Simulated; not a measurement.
# S2Si2Zr2, r2SCAN: a self-consistent calculation at fixed positions

Program: an electronic-structure code (development build), plane waves with its own PAW datasets. The cell matches entry 1527641 of the Crystallography Open Database, at 1.047 times its volume per atom.

## Input

Lengths are in Å, energies in eV and positions fractional. Keys for the starting density, mixing and convergence are left out.

```yaml
crystal:
  lattice:
    - [3.598768, 0.0, 0.0]
    - [0.0, 3.598768, 0.0]
    - [0.0, 0.0, 8.179481]
  atoms:
    - { symbol: S, position: [0.0, 0.5, 0.622] }
    - { symbol: S, position: [0.5, 0.0, 0.378] }
    - { symbol: Si, position: [0.0, 0.0, 0.0] }
    - { symbol: Si, position: [0.5, 0.5, 0.0] }
    - { symbol: Zr, position: [0.0, 0.5, 0.2725] }
    - { symbol: Zr, position: [0.5, 0.0, 0.7275] }
kpoints:
  mp_grid: { grid: [5, 5, 3], shift: [0.0, 0.0, 0.0] }
magnetization:
  spin_polarized: false
scf:
  occupations: { method: fermi_dirac }
  lower_state_search: "off"
hamiltonian:
  pseudopotentials: { kind: paw }
  xc: r2scan
basis:
  ecutwfc: 500
```

## Result

- Free energy: -11487.8680 eV per cell, -1914.6447 eV per atom (its zero depends on the PAW datasets)
- Energy extrapolated to zero smearing: -11487.8338 eV per cell
- Valence electrons: 44
- k-points at the start of the run: 12
- Spin: not polarised

Electrons near each atom are the smooth valence density's integral over a sphere (radii in Å: S 1.32, Si 1.40, Zr 1.40). The spheres may overlap, only waves up to 11 Å⁻¹ are summed, and the values aren't ionic charges.

| Atom | Electrons |
|---|---|
| S 1 | 5.49 |
| S 2 | 5.49 |
| Si 3 | 3.52 |
| Si 4 | 3.52 |
| Zr 5 | 9.98 |
| Zr 6 | 9.98 |

Long-wave Fourier components of the smooth valence density, as its integral over the cell times exp(-iG·r), in electrons:

| h k l | d, Å | Re | Im |
|---|---|---|---|
| 0 0 1 | 8.180 | -3.94 | 0.00 |
| 0 0 2 | 4.090 | -10.8 | 0.00 |
| 0 1 1 | 3.294 | 0.00 | 8.64 |
| 0 1 -1 | 3.294 | 0.00 | -8.64 |
| 1 0 1 | 3.294 | 0.00 | -8.64 |
| 1 0 -1 | 3.294 | 0.00 | 8.64 |
| 0 0 3 | 2.727 | 8.48 | 0.00 |
| 0 1 2 | 2.702 | 0.00 | 1.58 |
| 0 1 -2 | 2.702 | 0.00 | -1.58 |
| 1 0 2 | 2.702 | 0.00 | -1.58 |
| 1 0 -2 | 2.702 | 0.00 | 1.58 |
| 1 1 0 | 2.545 | -12.1 | 0.00 |
| 1 -1 0 | 2.545 | -12.1 | 0.00 |
| 1 1 1 | 2.430 | 4.57 | 0.00 |

This state isn't known to be the ground state.
